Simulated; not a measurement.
# NiFeP2O7, BLYP: a self-consistent calculation at fixed positions

Program: an electronic-structure code (development build), plane waves with its own PAW datasets. The cell is a slab in vacuum. It was generated, and needn't be a real material.

## Input

Lengths are in Å, energies in eV and positions fractional. Keys for the starting density, mixing and convergence are left out.

```yaml
crystal:
  lattice:
    - [7.042127, 0.0, 0.0]
    - [-1.870904, 5.875378, 0.0]
    - [0.0, 0.0, 19.31094022]
  atoms:
    - { symbol: Ni, position: [0.764535, 0.475607, 0.48869072] }
    - { symbol: Fe, position: [0.216397, 0.347055, 0.449839] }
    - { symbol: P, position: [0.262278, 0.876531, 0.47960344] }
    - { symbol: P, position: [0.730636, 0.958452, 0.45510327] }
    - { symbol: O, position: [0.202183, 0.043415, 0.440165] }
    - { symbol: O, position: [0.160272, 0.64655, 0.46424101] }
    - { symbol: O, position: [0.21832, 0.905064, 0.559835] }
    - { symbol: O, position: [0.473888, 0.85357, 0.448252] }
    - { symbol: O, position: [0.797822, 0.811601, 0.50713374] }
    - { symbol: O, position: [0.382269, 0.396518, 0.54278404] }
    - { symbol: O, position: [0.857821, 0.200176, 0.47312275] }
kpoints:
  mp_grid: { grid: [3, 3, 1], shift: [0.5, 0.5, 0.0] }
magnetization:
  spin_polarized: false
scf:
  occupations: { method: fermi_dirac }
  lower_state_search: "off"
hamiltonian:
  pseudopotentials: { kind: paw }
  xc: blyp
efield:
  axis: 3
  dipole_correction: true
  amplitude: 0.291
basis:
  ecutwfc: 420
```

## Result

- Free energy: -15831.5958 eV per cell, -1439.2360 eV per atom (its zero depends on the PAW datasets)
- Energy extrapolated to zero smearing: -15831.2933 eV per cell
- Valence electrons: 86
- k-points at the start of the run: 5
- Spin: not polarised

Electrons near each atom are the smooth valence density's integral over a sphere (radii in Å: Ni 1.38, Fe 1.40, P 1.39, O 0.95). The spheres may overlap, only waves up to 11 Å⁻¹ are summed, and the values aren't ionic charges.

| Atom | Electrons |
|---|---|
| Ni 1 | 17.03 |
| Fe 2 | 15.45 |
| P 3 | 10.13 |
| P 4 | 7.54 |
| O 5 | 6.01 |
| O 6 | 6.01 |
| O 7 | 5.62 |
| O 8 | 5.85 |
| O 9 | 5.80 |
| O 10 | 5.21 |
| O 11 | 5.82 |

Long-wave Fourier components of the smooth valence density, as its integral over the cell times exp(-iG·r), in electrons:

| h k l | d, Å | Re | Im |
|---|---|---|---|
| 0 0 1 | 19.311 | -82.4 | -10.4 |
| 0 0 2 | 9.655 | 72.2 | 19.3 |
| 1 0 0 | 6.710 | 5.15 | -8.53 |
| 0 0 3 | 6.437 | -57.5 | -25.6 |
| 1 0 1 | 6.338 | -7.48 | 5.29 |
| 1 0 -1 | 6.338 | -2.77 | 8.48 |
| 0 1 0 | 5.875 | -8.86 | -3.58 |
| 0 1 1 | 5.621 | 6.63 | 3.81 |
| 0 1 -1 | 5.621 | 12.0 | 2.96 |
| 1 0 2 | 5.510 | 9.39 | 0.82 |
| 1 0 -2 | 5.510 | 0.69 | -5.35 |
| 1 -1 0 | 5.286 | 2.99 | -4.29 |
| 1 -1 1 | 5.099 | 2.02 | 4.81 |
| 1 -1 -1 | 5.099 | -7.38 | 4.10 |

This state isn't known to be the ground state.
